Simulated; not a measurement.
# O10Gd10S5, RPBE: a self-consistent calculation at fixed positions

Program: an electronic-structure code (development build), plane waves with its own PAW datasets. The cell is a slab in vacuum. It was generated, and needn't be a real material.

## Input

Lengths are in Å, energies in eV and positions fractional. Keys for the starting density, mixing and convergence are left out.

```yaml
crystal:
  lattice:
    - [3.769453, 0.0, 0.0]
    - [0.094021, -6.403269, 0.0]
    - [0.0, 0.0, 32.08560582]
  atoms:
    - { symbol: O, position: [0.418218, 0.352883, 0.30015785] }
    - { symbol: O, position: [0.896287, 0.353642, 0.39859653] }
    - { symbol: O, position: [0.404659, 0.334004, 0.49536306] }
    - { symbol: O, position: [0.910217, 0.308139, 0.60185885] }
    - { symbol: O, position: [0.369651, 0.313489, 0.70120665] }
    - { symbol: O, position: [0.910386, 0.611953, 0.32907044] }
    - { symbol: O, position: [0.425079, 0.600217, 0.43329991] }
    - { symbol: O, position: [0.910345, 0.577542, 0.53355683] }
    - { symbol: O, position: [0.395761, 0.56877, 0.63371067] }
    - { symbol: O, position: [0.878984, 0.56154, 0.7350837] }
    - { symbol: Gd, position: [0.915246, 0.262045, 0.32915648] }
    - { symbol: Gd, position: [0.389189, 0.219423, 0.43349878] }
    - { symbol: Gd, position: [0.894897, 0.225206, 0.53103239] }
    - { symbol: Gd, position: [0.373036, 0.205373, 0.6324801] }
    - { symbol: Gd, position: [0.860987, 0.193008, 0.73214203] }
    - { symbol: Gd, position: [0.400838, 0.705227, 0.30084457] }
    - { symbol: Gd, position: [0.890743, 0.698255, 0.39698445] }
    - { symbol: Gd, position: [0.40955, 0.683151, 0.50128373] }
    - { symbol: Gd, position: [0.905667, 0.665106, 0.60088235] }
    - { symbol: Gd, position: [0.375265, 0.63852, 0.70304356] }
    - { symbol: S, position: [0.90447, 0.00252, 0.2649163] }
    - { symbol: S, position: [0.426275, 0.963792, 0.36485584] }
    - { symbol: S, position: [0.907879, 0.965509, 0.46626459] }
    - { symbol: S, position: [0.3913, 0.949327, 0.56673094] }
    - { symbol: S, position: [0.901261, 0.926859, 0.66534657] }
kpoints:
  mp_grid: { grid: [5, 3, 1], shift: [0.0, 0.5, 0.0] }
magnetization:
  spin_polarized: false
scf:
  occupations: { method: fermi_dirac }
  lower_state_search: "off"
hamiltonian:
  pseudopotentials: { kind: paw }
  xc: rpbe
efield:
  axis: 3
  dipole_correction: true
basis:
  ecutwfc: 420
```

## Result

- Free energy: -103621.1553 eV per cell, -4144.8462 eV per atom (its zero depends on the PAW datasets)
- Energy extrapolated to zero smearing: -103617.6227 eV per cell
- Valence electrons: 270
- k-points at the start of the run: 8
- Spin: not polarised

Electrons near each atom are the smooth valence density's integral over a sphere (radii in Å: O 0.95, Gd 1.40, S 1.32). The spheres may overlap, only waves up to 11 Å⁻¹ are summed, and the values aren't ionic charges.

| Atom | Electrons |
|---|---|
| O 1 | 5.65 |
| O 2 | 5.68 |
| O 3 | 5.74 |
| O 4 | 5.73 |
| O 5 | 5.76 |
| O 6 | 5.76 |
| O 7 | 5.68 |
| O 8 | 5.73 |
| O 9 | 5.72 |
| O 10 | 5.65 |
| Gd 11 | 16.08 |
| Gd 12 | 16.04 |
| Gd 13 | 16.01 |
| Gd 14 | 16.10 |
| Gd 15 | 15.98 |
| Gd 16 | 16.03 |
| Gd 17 | 16.07 |
| Gd 18 | 16.06 |
| Gd 19 | 16.07 |
| Gd 20 | 16.16 |
| S 21 | 5.18 |
| S 22 | 5.52 |
| S 23 | 5.55 |
| S 24 | 5.53 |
| S 25 | 5.52 |

Long-wave Fourier components of the smooth valence density, as its integral over the cell times exp(-iG·r), in electrons:

| h k l | d, Å | Re | Im |
|---|---|---|---|
| 0 0 1 | 32.086 | -171 | 11.3 |
| 0 0 2 | 16.043 | -2.11 | 0.31 |
| 0 0 3 | 10.695 | 57.5 | -11.7 |
| 0 0 4 | 8.021 | 2.29 | -1.51 |
| 0 0 5 | 6.417 | -37.5 | 14.6 |
| 0 1 0 | 6.403 | -33.6 | -10.8 |
| 0 1 1 | 6.279 | 33.2 | 0.42 |
| 0 1 -1 | 6.279 | 10.1 | 10.4 |
| 0 1 2 | 5.947 | -2.61 | 1.10 |
| 0 1 -2 | 5.947 | 5.49 | 1.57 |
| 0 1 3 | 5.494 | -19.0 | 5.42 |
| 0 1 -3 | 5.494 | -3.61 | -4.22 |
| 0 0 6 | 5.348 | 1.14 | 2.33 |
| 0 1 4 | 5.004 | 4.44 | -1.64 |

This state isn't known to be the ground state.
